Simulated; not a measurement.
# TaN2, RPBE: a self-consistent calculation at fixed positions

Program: an electronic-structure code (development build), plane waves with its own PAW datasets. The cell is a known structure type with other elements put in, at an estimated volume. It was generated, and needn't be a real material.

## Input

Lengths are in Å, energies in eV and positions fractional. Keys for the starting density, mixing and convergence are left out.

```yaml
crystal:
  lattice:
    - [0.0, 2.446244, 2.446244]
    - [2.446244, 0.0, 2.446244]
    - [2.446244, 2.446244, 0.0]
  atoms:
    - { symbol: Ta, position: [0.0, 0.0, 0.0] }
    - { symbol: "N", position: [0.25, 0.25, 0.25] }
    - { symbol: "N", position: [0.75, 0.75, 0.75] }
kpoints:
  mp_grid: { grid: [6, 6, 6], shift: [0.0, 0.0, 0.0] }
magnetization:
  spin_polarized: false
scf:
  occupations: { method: fermi_dirac }
  lower_state_search: "off"
hamiltonian:
  pseudopotentials: { kind: paw }
  xc: rpbe
basis:
  ecutwfc: 420
```

## Result

- Free energy: -10716.2129 eV per cell, -3572.0710 eV per atom (its zero depends on the PAW datasets)
- Energy extrapolated to zero smearing: -10716.1987 eV per cell
- Valence electrons: 23
- k-points at the start of the run: 16
- Spin: not polarised

Electrons near each atom are the smooth valence density's integral over a sphere (radii in Å: Ta 1.40, N 1.02). The spheres may overlap, only waves up to 11 Å⁻¹ are summed, and the values aren't ionic charges.

| Atom | Electrons |
|---|---|
| Ta 1 | 11.79 |
| N 2 | 5.07 |
| N 3 | 5.07 |

Long-wave Fourier components of the smooth valence density, as its integral over the cell times exp(-iG·r), in electrons:

| h k l | d, Å | Re | Im |
|---|---|---|---|
| 0 0 1 | 2.825 | 6.06 | 0.00 |
| 0 1 0 | 2.825 | 6.06 | 0.00 |
| 1 0 0 | 2.825 | 6.06 | 0.00 |
| 1 1 1 | 2.825 | 6.06 | 0.00 |
| 0 1 1 | 2.446 | -0.76 | 0.00 |
| 1 0 1 | 2.446 | -0.76 | 0.00 |
| 1 1 0 | 2.446 | -0.76 | 0.00 |
| 0 1 -1 | 1.730 | 5.63 | 0.00 |
| 1 0 -1 | 1.730 | 5.63 | 0.00 |
| 1 1 2 | 1.730 | 5.63 | 0.00 |
| 1 2 1 | 1.730 | 5.63 | 0.00 |
| 1 -1 0 | 1.730 | 5.63 | 0.00 |
| 2 1 1 | 1.730 | 5.63 | 0.00 |
| 0 1 2 | 1.475 | 1.44 | 0.00 |

This state isn't known to be the ground state.
